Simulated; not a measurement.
# Al4O12La4, PBE +U: a self-consistent calculation at fixed positions

Program: an electronic-structure code (development build), plane waves with its own PAW datasets. The cell is a crystal's, with a point defect. It was generated, and needn't be a real material.

## Input

Lengths are in Å, energies in eV and positions fractional. Keys for the starting density, mixing and convergence are left out.

```yaml
crystal:
  lattice:
    - [3.7969561, 3.7969561, 0.0]
    - [-3.7969561, 3.7969561, 0.0]
    - [0.0, 0.0, 7.5939122]
  atoms:
    - { symbol: Al, position: [0.0, 0.0, 0.0] }
    - { symbol: Al, position: [0.0, 0.0, 0.5] }
    - { symbol: Al, position: [0.5, 0.5, 0.016270427] }
    - { symbol: Al, position: [0.5, 0.5, 0.483729573] }
    - { symbol: O, position: [0.25, 0.75, 0.0] }
    - { symbol: O, position: [0.25, 0.75, 0.5] }
    - { symbol: O, position: [0.75, 0.25, 0.0] }
    - { symbol: O, position: [0.75, 0.25, 0.5] }
    - { symbol: O, position: [0.25, 0.25, 0.0] }
    - { symbol: O, position: [0.25, 0.25, 0.5] }
    - { symbol: O, position: [0.75, 0.75, 0.0] }
    - { symbol: O, position: [0.75, 0.75, 0.5] }
    - { symbol: O, position: [0.0, 0.0, 0.25] }
    - { symbol: O, position: [0.0, 0.0, 0.75] }
    - { symbol: O, position: [0.5, 0.5, 0.25] }
    - { symbol: O, position: [0.5, 0.5, 0.75], spin: 1.0 }
    - { symbol: La, position: [0.5, 0.0, 0.25] }
    - { symbol: La, position: [0.5, 0.0, 0.75] }
    - { symbol: La, position: [0.0, 0.5, 0.25] }
    - { symbol: La, position: [0.0, 0.5, 0.75] }
kpoints:
  mp_grid: { grid: [4, 4, 3], shift: [0.0, 0.0, 0.5] }
magnetization:
  spin_polarized: true
scf:
  occupations: { method: fermi_dirac, width: 0.0606 }
hamiltonian:
  pseudopotentials: { kind: paw }
  xc: pbe
  hubbard:
    projectors: all-electron-ortho-atomic
    sites: [{ species: O, l: p, u_eff: 7.16 }]
basis:
  ecutwfc: 420
total_charge: 1
```

## Result

- Free energy: -33973.2885 eV per cell, -1698.6644 eV per atom (its zero depends on the PAW datasets)
- Energy extrapolated to zero smearing: -33973.2885 eV per cell
- Valence electrons: 127
- k-points at the start of the run: 26 (the crystal's symmetry wasn't imposed)
- Spin: collinear
- Total spin moment of the cell: about 1.0 μB

Electrons near each atom are the smooth valence density's integral over a sphere (radii in Å: Al 1.40, O 0.95, La 1.40). The spheres may overlap, only waves up to 11 Å⁻¹ are summed, and the values aren't ionic charges. The spin moments are the program's own, from other spheres that don't overlap.

| Atom | Electrons | Spin moment, μB |
|---|---|---|
| Al 1 | 3.91 | 0.00 |
| Al 2 | 3.91 | 0.00 |
| Al 3 | 4.02 | 0.00 |
| Al 4 | 4.02 | 0.00 |
| O 5 | 5.89 | 0.00 |
| O 6 | 5.89 | 0.00 |
| O 7 | 5.89 | 0.00 |
| O 8 | 5.89 | 0.00 |
| O 9 | 5.88 | 0.03 |
| O 10 | 5.88 | 0.03 |
| O 11 | 5.88 | 0.03 |
| O 12 | 5.88 | 0.03 |
| O 13 | 5.88 | 0.01 |
| O 14 | 5.88 | 0.00 |
| O 15 | 5.97 | 0.00 |
| O 16 | 5.59 | 0.75 |
| La 17 | 8.01 | 0.00 |
| La 18 | 8.01 | 0.00 |
| La 19 | 8.01 | 0.00 |
| La 20 | 8.01 | 0.00 |

Long-wave Fourier components of the smooth valence density, as its integral over the cell times exp(-iG·r), in electrons:

| h k l | d, Å | Re | Im |
|---|---|---|---|
| 0 0 1 | 7.594 | 0.00 | -0.64 |
| 0 1 0 | 5.370 | 0.28 | 0.00 |
| 1 0 0 | 5.370 | 0.28 | 0.00 |
| 0 1 1 | 4.384 | 0.00 | 0.53 |
| 0 1 -1 | 4.384 | 0.00 | -0.53 |
| 1 0 1 | 4.384 | 0.00 | 0.53 |
| 1 0 -1 | 4.384 | 0.00 | -0.53 |
| 0 0 2 | 3.797 | 2.71 | 0.00 |
| 1 1 0 | 3.797 | 2.26 | 0.00 |
| 1 -1 0 | 3.797 | 2.03 | 0.00 |
| 1 1 1 | 3.396 | 0.00 | -0.33 |
| 1 1 -1 | 3.396 | 0.00 | 0.33 |
| 1 -1 1 | 3.396 | 0.00 | -0.45 |
| 1 -1 -1 | 3.396 | 0.00 | 0.45 |

This state isn't known to be the ground state.
